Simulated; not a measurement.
# SeCe2O2, a composed functional: a self-consistent calculation at fixed positions

Program: an electronic-structure code (development build), plane waves with its own PAW datasets. The cell is a known structure type with other elements put in, at an estimated volume. It was generated, and needn't be a real material.

## Input

Lengths are in Å, energies in eV and positions fractional. Keys for the starting density, mixing and convergence are left out.

```yaml
crystal:
  lattice:
    - [0.0, 4.018128, 0.0]
    - [4.018128, 0.0, 0.0]
    - [2.009064, 2.009064, -6.372676]
  atoms:
    - { symbol: Se, position: [0.0, 0.0, 0.0] }
    - { symbol: Ce, position: [0.34138, 0.34138, 0.31724] }
    - { symbol: Ce, position: [0.65862, 0.65862, 0.68276] }
    - { symbol: O, position: [0.25, 0.75, 0.5] }
    - { symbol: O, position: [0.75, 0.25, 0.5] }
kpoints:
  mp_grid: { grid: [5, 5, 3], shift: [0.0, 0.0, 0.0] }
magnetization:
  spin_polarized: false
scf:
  occupations: { method: tetrahedron }
hamiltonian:
  pseudopotentials: { kind: paw }
  xc: { exchange: r2scan, correlation: pbe }
basis:
  ecutwfc: 500
```

## Result

- Free energy: -19803.0801 eV per cell, -3960.6160 eV per atom (its zero depends on the PAW datasets)
- Valence electrons: 52
- k-points at the start of the run: 24
- Spin: not polarised

Electrons near each atom are the smooth valence density's integral over a sphere (radii in Å: Se 1.40, Ce 1.40, O 0.95). The spheres may overlap, only waves up to 11 Å⁻¹ are summed, and the values aren't ionic charges.

| Atom | Electrons |
|---|---|
| Se 1 | 15.00 |
| Ce 2 | 9.36 |
| Ce 3 | 9.36 |
| O 4 | 5.80 |
| O 5 | 5.80 |

Long-wave Fourier components of the smooth valence density, as its integral over the cell times exp(-iG·r), in electrons:

| h k l | d, Å | Re | Im |
|---|---|---|---|
| 0 0 1 | 6.373 | -4.43 | 0.00 |
| 0 1 0 | 3.832 | 5.67 | 0.00 |
| 0 1 1 | 3.832 | 5.69 | 0.00 |
| 1 0 0 | 3.832 | 5.67 | 0.00 |
| 1 0 1 | 3.832 | 5.69 | 0.00 |
| 0 0 2 | 3.186 | 14.2 | 0.00 |
| 0 1 2 | 2.919 | 19.4 | 0.00 |
| 0 1 -1 | 2.919 | 19.4 | 0.00 |
| 1 0 2 | 2.919 | 19.4 | 0.00 |
| 1 0 -1 | 2.919 | 19.4 | 0.00 |
| 1 1 1 | 2.841 | 10.0 | 0.00 |
| 1 -1 0 | 2.841 | 10.0 | 0.00 |
| 1 1 0 | 2.595 | 15.1 | 0.00 |
| 1 1 2 | 2.595 | 15.2 | 0.00 |

This state isn't known to be the ground state.
